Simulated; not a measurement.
# K2Zn2As2, PBE: a self-consistent calculation at fixed positions

Program: an electronic-structure code (development build), plane waves with its own PAW datasets. The cell is a slab in vacuum. It was generated, and needn't be a real material.

## Input

Lengths are in Å, energies in eV and positions fractional. Keys for the starting density, mixing and convergence are left out.

```yaml
crystal:
  lattice:
    - [10.962792, 0.0, 0.0]
    - [0.831404, -4.188235, 0.0]
    - [0.0, 0.0, 19.57870243]
  atoms:
    - { symbol: K, position: [0.887907, 0.602455, 0.57875544] }
    - { symbol: K, position: [0.476966, 0.767763, 0.48804322] }
    - { symbol: Zn, position: [0.779517, 0.609655, 0.42124456] }
    - { symbol: Zn, position: [0.138536, 0.904115, 0.57418052] }
    - { symbol: As, position: [0.170922, 0.441799, 0.49654615] }
    - { symbol: As, position: [0.702787, 0.092308, 0.49212229] }
kpoints:
  mp_grid: { grid: [2, 4, 1], shift: [0.5, 0.0, 0.0] }
magnetization:
  spin_polarized: false
scf:
  occupations: { method: fermi_dirac }
hamiltonian:
  pseudopotentials: { kind: paw }
  xc: pbe
basis:
  ecutwfc: 420
efield:
  axis: 3
  dipole_correction: true
```

## Result

- Free energy: -19424.4745 eV per cell, -3237.4124 eV per atom (its zero depends on the PAW datasets)
- Energy extrapolated to zero smearing: -19424.4235 eV per cell
- Valence electrons: 72
- k-points at the start of the run: 4
- Spin: not polarised

Electrons near each atom are the smooth valence density's integral over a sphere (radii in Å: K 1.40, Zn 1.40, As 1.40). The spheres may overlap, only waves up to 11 Å⁻¹ are summed, and the values aren't ionic charges.

| Atom | Electrons |
|---|---|
| K 1 | 7.85 |
| K 2 | 7.82 |
| Zn 3 | 10.91 |
| Zn 4 | 11.00 |
| As 5 | 13.77 |
| As 6 | 13.92 |

Long-wave Fourier components of the smooth valence density, as its integral over the cell times exp(-iG·r), in electrons:

| h k l | d, Å | Re | Im |
|---|---|---|---|
| 0 0 1 | 19.579 | -67.4 | 2.10 |
| 1 0 0 | 10.753 | 10.4 | 7.78 |
| 0 0 2 | 9.789 | 55.0 | -3.26 |
| 1 0 1 | 9.425 | -1.41 | -0.76 |
| 1 0 -1 | 9.425 | -15.7 | -12.6 |
| 1 0 2 | 7.239 | -8.75 | -6.51 |
| 1 0 -2 | 7.239 | 16.1 | 14.0 |
| 0 0 3 | 6.526 | -38.5 | 2.94 |
| 1 0 3 | 5.579 | 17.3 | 12.1 |
| 1 0 -3 | 5.579 | -12.0 | -12.1 |
| 2 0 0 | 5.377 | -21.7 | -16.0 |
| 2 0 1 | 5.185 | 22.9 | 20.5 |
| 2 0 -1 | 5.185 | 17.6 | 11.5 |
| 0 0 4 | 4.895 | 22.3 | -1.18 |

This state isn't known to be the ground state.
